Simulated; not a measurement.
# La3H3Tl3, revPBE: a self-consistent calculation at fixed positions

Program: an electronic-structure code (development build), plane waves with its own PAW datasets. The cell is a known structure type with other elements put in, then strained and with its atoms displaced. It was generated, and needn't be a real material.

## Input

Lengths are in Å, energies in eV and positions fractional. Keys for the starting density, mixing and convergence are left out.

```yaml
crystal:
  lattice:
    - [7.45934, -0.006148, -0.045367]
    - [-3.734995, 6.457809, -0.002674]
    - [-0.027746, -0.017907, 4.57297]
  atoms:
    - { symbol: La, position: [0.471077, 0.961413, 0.969595] }
    - { symbol: La, position: [0.54237, 0.53919, 0.988957] }
    - { symbol: La, position: [0.016162, 0.397011, 0.002095] }
    - { symbol: H, position: [0.77564, 0.040327, 0.500034] }
    - { symbol: H, position: [0.246639, 0.248793, 0.564584] }
    - { symbol: H, position: [0.972963, 0.734159, 0.517315] }
    - { symbol: Tl, position: [0.968534, 0.964036, 0.034723] }
    - { symbol: Tl, position: [0.630359, 0.285601, 0.598528] }
    - { symbol: Tl, position: [0.324203, 0.660405, 0.553248] }
kpoints:
  mp_grid: { grid: [3, 3, 4], shift: [0.0, 0.0, 0.5] }
magnetization:
  spin_polarized: false
scf:
  occupations: { method: fermi_dirac }
  lower_state_search: "off"
hamiltonian:
  pseudopotentials: { kind: paw }
  xc: revpbe
basis:
  ecutwfc: 420
```

## Result

- Free energy: -53178.2580 eV per cell, -5908.6953 eV per atom (its zero depends on the PAW datasets)
- Energy extrapolated to zero smearing: -53178.1425 eV per cell
- Valence electrons: 75
- k-points at the start of the run: 18
- Spin: not polarised

Electrons near each atom are the smooth valence density's integral over a sphere (radii in Å: La 1.40, H 0.66, Tl 1.40). The spheres may overlap, only waves up to 11 Å⁻¹ are summed, and the values aren't ionic charges.

| Atom | Electrons |
|---|---|
| La 1 | 8.41 |
| La 2 | 8.30 |
| La 3 | 8.27 |
| H 4 | 0.52 |
| H 5 | 0.51 |
| H 6 | 0.50 |
| Tl 7 | 11.27 |
| Tl 8 | 11.52 |
| Tl 9 | 11.61 |

Long-wave Fourier components of the smooth valence density, as its integral over the cell times exp(-iG·r), in electrons:

| h k l | d, Å | Re | Im |
|---|---|---|---|
| 1 -1 0 | 6.463 | -6.21 | 6.21 |
| 0 1 0 | 6.455 | -3.53 | -0.14 |
| 1 0 0 | 6.454 | -8.81 | 0.32 |
| 0 0 1 | 4.573 | 10.0 | 8.94 |
| 1 0 -1 | 3.757 | 10.6 | 11.3 |
| 0 1 -1 | 3.745 | 5.93 | 4.91 |
| 1 -1 -1 | 3.744 | 9.88 | 8.95 |
| 1 -2 0 | 3.730 | 14.0 | -8.69 |
| 2 -1 0 | 3.729 | 21.3 | 8.02 |
| 1 1 0 | 3.724 | 17.9 | 2.41 |
| 1 -1 1 | 3.721 | 13.2 | -3.70 |
| 0 1 1 | 3.717 | 11.3 | -2.48 |
| 1 0 1 | 3.706 | 9.82 | -4.31 |
| 2 -2 0 | 3.232 | 9.55 | -5.56 |

This state isn't known to be the ground state.
